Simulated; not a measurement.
# Ge2La2Ti2, PBE: a self-consistent calculation at fixed positions

Program: an electronic-structure code (development build), plane waves with its own PAW datasets. The cell is a known structure type with other elements put in, at an estimated volume. It was generated, and needn't be a real material.

## Input

Lengths are in Å, energies in eV and positions fractional. Keys for the starting density, mixing and convergence are left out.

```yaml
crystal:
  lattice:
    - [4.12359293, 0.0, 0.0]
    - [0.0, 4.12359293, 0.0]
    - [0.0, 0.0, 7.79510428]
  atoms:
    - { symbol: Ge, position: [0.25, 0.25, 0.2427] }
    - { symbol: Ge, position: [0.75, 0.75, 0.7573] }
    - { symbol: La, position: [0.25, 0.25, 0.6526] }
    - { symbol: La, position: [0.75, 0.75, 0.3474] }
    - { symbol: Ti, position: [0.75, 0.25, 0.0], spin: 1, spin_axis: [0.0, 0.0, 1.0] }
    - { symbol: Ti, position: [0.25, 0.75, 0.0], spin: -1, spin_axis: [0.0, 0.0, 1.0] }
kpoints:
  mp_grid: { grid: [5, 5, 3], shift: [0.5, 0.5, 0.0] }
magnetization:
  noncollinear: true
  spin_orbit: false
scf:
  occupations: { method: fermi_dirac }
hamiltonian:
  pseudopotentials: { kind: paw }
  xc: pbe
basis:
  ecutwfc: 420
```

## Result

- Free energy: -26092.9538 eV per cell, -4348.8256 eV per atom (its zero depends on the PAW datasets)
- Energy extrapolated to zero smearing: -26092.8291 eV per cell
- Valence electrons: 74
- k-points at the start of the run: 75 (the crystal's symmetry wasn't imposed)
- Spin: spinor wavefunctions
- Total spin moment of the cell: about (0.0, 0.0, -0.2) μB

Electrons near each atom are the smooth valence density's integral over a sphere (radii in Å: Ge 1.40, La 1.40, Ti 1.40). The spheres may overlap, only waves up to 11 Å⁻¹ are summed, and the values aren't ionic charges. The spin moments are the program's own, under a smooth weight round each atom that overlaps its neighbours', so an atom can show some of a neighbour's spin and they needn't add up to the total.

| Atom | Electrons | Spin moment (x, y, z), μB |
|---|---|---|
| Ge 1 | 13.21 | 0.00, 0.00, 0.00 |
| Ge 2 | 13.21 | 0.00, 0.00, 0.00 |
| La 3 | 8.35 | 0.00, 0.00, -0.04 |
| La 4 | 8.35 | 0.00, 0.00, -0.04 |
| Ti 5 | 10.82 | 0.00, 0.00, 0.04 |
| Ti 6 | 10.82 | 0.00, 0.00, 0.04 |

Long-wave Fourier components of the smooth valence density, as its integral over the cell times exp(-iG·r), in electrons:

| h k l | d, Å | Re | Im |
|---|---|---|---|
| 0 0 1 | 7.795 | 12.6 | 0.00 |
| 0 0 2 | 3.898 | -8.77 | 0.00 |
| 0 1 1 | 3.645 | -12.7 | 0.00 |
| 0 1 -1 | 3.645 | 12.7 | 0.00 |
| 1 0 1 | 3.645 | -12.7 | 0.00 |
| 1 0 -1 | 3.645 | 12.7 | 0.00 |
| 1 1 0 | 2.916 | -12.6 | 0.00 |
| 1 -1 0 | 2.916 | 12.6 | 0.00 |
| 0 1 2 | 2.833 | -8.39 | 0.00 |
| 0 1 -2 | 2.833 | 8.39 | 0.00 |
| 1 0 2 | 2.833 | -8.39 | 0.00 |
| 1 0 -2 | 2.833 | 8.39 | 0.00 |
| 1 1 1 | 2.731 | 16.4 | 0.00 |
| 1 1 -1 | 2.731 | 16.4 | 0.00 |

This state isn't known to be the ground state.
